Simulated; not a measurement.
# O2NaFe, a composed functional: a self-consistent calculation at fixed positions

Program: an electronic-structure code (development build), plane waves with its own PAW datasets. The cell is a known structure type with other elements put in, at an estimated volume. It was generated, and needn't be a real material.

## Input

Lengths are in Å, energies in eV and positions fractional. Keys for the starting density, mixing and convergence are left out.

```yaml
crystal:
  lattice:
    - [2.68651817, 0.0, 0.0]
    - [1.34290659, 5.12874593, 0.0]
    - [1.34181156, -0.03281904, 3.105773]
  atoms:
    - { symbol: O, position: [0.425, 0.23, 0.92], spin: 0.0 }
    - { symbol: O, position: [0.575, 0.77, 0.08], spin: 0.0 }
    - { symbol: Na, position: [0.0, 0.5, 0.5], spin: 0.0 }
    - { symbol: Fe, position: [0.0, 0.0, 0.0], spin: 4.0 }
kpoints:
  mp_grid: { grid: [7, 4, 6], shift: [0, 0, 0] }
magnetization:
  spin_polarized: true
scf:
  occupations: { method: fermi_dirac, width: 0.1222 }
hamiltonian:
  pseudopotentials: { kind: paw }
  xc: { preset: r2scan0, exx: 0.167 }
basis:
  ecutwfc: 500
```

## Result

- Free energy: -7110.8809 eV per cell, -1777.7202 eV per atom (its zero depends on the PAW datasets)
- Energy extrapolated to zero smearing: -7110.8809 eV per cell
- Valence electrons: 37
- k-points at the start of the run: 86
- Spin: collinear
- Total spin moment of the cell: about 3.0 μB

Electrons near each atom are the smooth valence density's integral over a sphere (radii in Å: O 0.95, Na 1.40, Fe 1.40). The spheres may overlap, only waves up to 11 Å⁻¹ are summed, and the values aren't ionic charges. The spin moments are the program's own, from other spheres that don't overlap.

| Atom | Electrons | Spin moment, μB |
|---|---|---|
| O 1 | 5.83 | 0.08 |
| O 2 | 5.83 | 0.08 |
| Na 3 | 8.60 | 0.00 |
| Fe 4 | 17.08 | 2.51 |

Long-wave Fourier components of the smooth valence density, as the integral over the cell of the density times exp(-iG·r), in electrons:

| h k l | d, Å | Re | Im |
|---|---|---|---|
| 0 1 0 | 5.128 | 7.33 | 0.00 |
| 0 0 1 | 3.106 | 12.7 | 0.00 |
| 0 1 -1 | 2.669 | 13.7 | 0.00 |
| 0 1 1 | 2.644 | 21.5 | 0.00 |
| 0 2 0 | 2.564 | 8.66 | 0.00 |
| 1 1 0 | 2.400 | -0.52 | 0.00 |
| 1 0 1 | 2.399 | -0.52 | 0.00 |
| 1 0 0 | 2.396 | 9.02 | 0.00 |
| 1 1 1 | 2.395 | 9.02 | 0.00 |
| 1 2 0 | 2.004 | 18.5 | 0.00 |
| 1 -1 1 | 2.004 | 18.5 | 0.00 |
| 1 -1 0 | 1.996 | 5.14 | 0.00 |
| 1 2 1 | 1.996 | 5.13 | 0.00 |
| 0 2 -1 | 1.988 | -2.77 | 0.00 |

This state isn't known to be the ground state. A hybrid can settle in a wrong state on a partly filled d or f shell, so these values are doubtful.
